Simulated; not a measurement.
# Al18N17C, PBE: a self-consistent calculation at fixed positions

Program: an electronic-structure code (development build), plane waves with its own PAW datasets. The cell is a crystal's, with a point defect. It was generated, and needn't be a real material.

## Input

Lengths are in Å, energies in eV and positions fractional. Keys for the starting density, mixing and convergence are left out.

```yaml
crystal:
  lattice:
    - [9.40488173, 0.0, 0.0]
    - [-4.70244087, 8.1448665, 0.0]
    - [0.0, 0.0, 5.06296133]
  atoms:
    - { symbol: Al, position: [0.111111111, 0.888888889, 0.0] }
    - { symbol: Al, position: [0.111111111, 0.222222222, 0.0] }
    - { symbol: Al, position: [0.109162981, 0.55458149, 0.998939243] }
    - { symbol: Al, position: [0.444444444, 0.888888889, 0.0] }
    - { symbol: Al, position: [0.444444444, 0.222222222, 0.0] }
    - { symbol: Al, position: [0.444444444, 0.555555556, 0.0] }
    - { symbol: Al, position: [0.777777778, 0.888888889, 0.0] }
    - { symbol: Al, position: [0.778751843, 0.224170352, 0.998939243] }
    - { symbol: Al, position: [0.778751843, 0.55458149, 0.998939243] }
    - { symbol: Al, position: [0.222222222, 0.777777778, 0.5] }
    - { symbol: Al, position: [0.222222222, 0.111111111, 0.5] }
    - { symbol: Al, position: [0.222222222, 0.444444444, 0.5] }
    - { symbol: Al, position: [0.555555556, 0.777777778, 0.5] }
    - { symbol: Al, position: [0.555555556, 0.111111111, 0.5] }
    - { symbol: Al, position: [0.555555556, 0.444444444, 0.5] }
    - { symbol: Al, position: [0.888888889, 0.777777778, 0.5] }
    - { symbol: Al, position: [0.888888889, 0.111111111, 0.5] }
    - { symbol: Al, position: [0.888888889, 0.444444444, 0.503308638] }
    - { symbol: "N", position: [0.111111111, 0.888888889, 0.379] }
    - { symbol: "N", position: [0.111111111, 0.222222222, 0.379] }
    - { symbol: "N", position: [0.111111111, 0.555555556, 0.379] }
    - { symbol: "N", position: [0.444444444, 0.888888889, 0.379] }
    - { symbol: "N", position: [0.444444444, 0.222222222, 0.379] }
    - { symbol: "N", position: [0.444444444, 0.555555556, 0.379] }
    - { symbol: "N", position: [0.777777778, 0.888888889, 0.379] }
    - { symbol: "N", position: [0.777777778, 0.222222222, 0.379] }
    - { symbol: "N", position: [0.777777778, 0.555555556, 0.379] }
    - { symbol: "N", position: [0.222222222, 0.777777778, 0.879] }
    - { symbol: "N", position: [0.222222222, 0.111111111, 0.879] }
    - { symbol: "N", position: [0.222222222, 0.444444444, 0.879] }
    - { symbol: "N", position: [0.555555556, 0.777777778, 0.879] }
    - { symbol: "N", position: [0.555555556, 0.111111111, 0.879] }
    - { symbol: "N", position: [0.555555556, 0.444444444, 0.879] }
    - { symbol: "N", position: [0.888888889, 0.777777778, 0.879] }
    - { symbol: "N", position: [0.888888889, 0.111111111, 0.879] }
    - { symbol: C, position: [0.888888889, 0.444444444, 0.879], spin: 1.0 }
kpoints:
  mp_grid: { grid: [3, 3, 4], shift: [0.0, 0.0, 0.5] }
magnetization:
  spin_polarized: true
scf:
  occupations: { method: fermi_dirac }
hamiltonian:
  pseudopotentials: { kind: paw }
  xc: pbe
basis:
  ecutwfc: 420
```

## Result

- Free energy: -16498.5501 eV per cell, -458.2931 eV per atom (its zero depends on the PAW datasets)
- Energy extrapolated to zero smearing: -16498.4419 eV per cell
- Valence electrons: 143
- k-points at the start of the run: 8
- Spin: collinear
- Total spin moment of the cell: about 0.1 μB

Electrons near each atom are the smooth valence density's integral over a sphere (radii in Å: Al 1.40, N 1.02, C 1.06). The spheres may overlap, only waves up to 11 Å⁻¹ are summed, and the values aren't ionic charges. The spin moments are the program's own, from other spheres that don't overlap.

| Atom | Electrons | Spin moment, μB |
|---|---|---|
| Al 1 | 3.29 | 0.00 |
| Al 2 | 3.29 | 0.00 |
| Al 3 | 3.30 | 0.00 |
| Al 4 | 3.29 | 0.00 |
| Al 5 | 3.29 | 0.00 |
| Al 6 | 3.29 | 0.00 |
| Al 7 | 3.29 | 0.00 |
| Al 8 | 3.30 | 0.00 |
| Al 9 | 3.30 | 0.00 |
| Al 10 | 3.29 | 0.00 |
| Al 11 | 3.29 | 0.00 |
| Al 12 | 3.29 | 0.00 |
| Al 13 | 3.29 | 0.00 |
| Al 14 | 3.29 | 0.00 |
| Al 15 | 3.29 | 0.00 |
| Al 16 | 3.29 | 0.00 |
| Al 17 | 3.29 | 0.00 |
| Al 18 | 3.30 | 0.00 |
| N 19 | 5.14 | 0.00 |
| N 20 | 5.14 | 0.00 |
| N 21 | 5.12 | 0.01 |
| N 22 | 5.14 | 0.00 |
| N 23 | 5.14 | 0.00 |
| N 24 | 5.14 | 0.00 |
| N 25 | 5.14 | 0.00 |
| N 26 | 5.12 | 0.01 |
| N 27 | 5.12 | 0.01 |
| N 28 | 5.13 | 0.00 |
| N 29 | 5.14 | 0.00 |
| N 30 | 5.13 | 0.00 |
| N 31 | 5.14 | 0.00 |
| N 32 | 5.13 | 0.00 |
| N 33 | 5.13 | 0.00 |
| N 34 | 5.13 | 0.00 |
| N 35 | 5.13 | 0.00 |
| C 36 | 4.14 | 0.05 |

Long-wave Fourier components of the smooth valence density, as its integral over the cell times exp(-iG·r), in electrons:

| h k l | d, Å | Re | Im |
|---|---|---|---|
| 0 1 0 | 8.145 | 0.86 | 0.29 |
| 1 0 0 | 8.145 | -0.68 | -0.60 |
| 1 -1 0 | 8.145 | 0.86 | 0.29 |
| 0 0 1 | 5.063 | -0.68 | -0.58 |
| 1 -2 0 | 4.702 | -0.89 | 0.00 |
| 2 -1 0 | 4.702 | 0.45 | 0.77 |
| 1 1 0 | 4.702 | 0.45 | 0.77 |
| 0 1 1 | 4.300 | 0.41 | 0.79 |
| 0 1 -1 | 4.300 | 0.83 | -0.35 |
| 1 0 1 | 4.300 | -0.11 | -0.90 |
| 1 0 -1 | 4.300 | -0.89 | 0.04 |
| 1 -1 1 | 4.300 | 0.41 | 0.79 |
| 1 -1 -1 | 4.300 | 0.83 | -0.35 |
| 0 2 0 | 4.072 | -0.73 | -0.56 |

This state isn't known to be the ground state.
